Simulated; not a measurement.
# ZrBaCoO6W, a composed functional: a self-consistent calculation at fixed positions

Program: an electronic-structure code (development build), plane waves with its own PAW datasets. The cell is a crystal's, with a point defect. It was generated, and needn't be a real material.

## Input

Lengths are in Å, energies in eV and positions fractional. Keys for the starting density, mixing and convergence are left out.

```yaml
crystal:
  lattice:
    - [-0.018985, 3.823048, 3.755494]
    - [3.918457, -0.099354, 3.835862]
    - [3.835472, 3.820431, -0.016369]
  atoms:
    - { symbol: Zr, position: [0.244706, 0.252069, 0.244011] }
    - { symbol: Ba, position: [0.759309, 0.752355, 0.745886] }
    - { symbol: Co, position: [0.006115, 0.988029, 0.992876] }
    - { symbol: O, position: [0.726232, 0.276381, 0.254879] }
    - { symbol: O, position: [0.266156, 0.730478, 0.263101] }
    - { symbol: O, position: [0.270272, 0.744406, 0.726717] }
    - { symbol: O, position: [0.732207, 0.264447, 0.739545] }
    - { symbol: O, position: [0.26376, 0.255893, 0.741496] }
    - { symbol: O, position: [0.731495, 0.744455, 0.269335] }
    - { symbol: W, position: [0.494956, 0.508927, 0.499761] }
kpoints:
  mp_grid: { grid: [4, 4, 4], shift: [0.5, 0.5, 0.0] }
magnetization:
  spin_polarized: false
scf:
  occupations: { method: fermi_dirac, width: 0.0404 }
  lower_state_search: "off"
hamiltonian:
  pseudopotentials: { kind: paw }
  xc: { exchange: r2scan, correlation: pbe }
total_charge: 1
basis:
  ecutwfc: 500
```

## Result

- Free energy: -29114.7906 eV per cell, -2911.4791 eV per atom (its zero depends on the PAW datasets)
- Energy extrapolated to zero smearing: -29114.7590 eV per cell
- Valence electrons: 88
- k-points at the start of the run: 32
- Spin: not polarised

Electrons near each atom are the smooth valence density's integral over a sphere (radii in Å: Zr 1.40, Ba 1.40, Co 1.39, O 0.95, W 1.40). The spheres may overlap, only waves up to 11 Å⁻¹ are summed, and the values aren't ionic charges.

| Atom | Electrons |
|---|---|
| Zr 1 | 9.42 |
| Ba 2 | 7.48 |
| Co 3 | 16.92 |
| O 4 | 5.81 |
| O 5 | 5.87 |
| O 6 | 5.89 |
| O 7 | 5.83 |
| O 8 | 5.84 |
| O 9 | 5.89 |
| W 10 | 14.70 |

Long-wave Fourier components of the smooth valence density, as its integral over the cell times exp(-iG·r), in electrons:

| h k l | d, Å | Re | Im |
|---|---|---|---|
| 0 1 0 | 4.551 | 1.91 | -0.44 |
| 1 0 0 | 4.425 | 1.53 | -3.00 |
| 0 0 1 | 4.423 | 2.10 | -1.50 |
| 1 1 1 | 4.397 | 1.98 | 3.49 |
| 0 1 1 | 3.885 | 20.7 | 0.72 |
| 1 0 1 | 3.869 | 20.8 | 0.57 |
| 1 1 0 | 3.803 | 20.7 | 0.03 |
| 1 -1 0 | 2.778 | 18.5 | -1.09 |
| 0 1 -1 | 2.747 | 18.0 | -1.93 |
| 1 2 1 | 2.740 | 17.8 | 2.36 |
| 1 1 2 | 2.707 | 17.7 | 0.79 |
| 1 0 -1 | 2.696 | 17.9 | -0.96 |
| 2 1 1 | 2.679 | 17.6 | 0.75 |
| 0 2 1 | 2.370 | 6.61 | 4.93 |

This state isn't known to be the ground state.
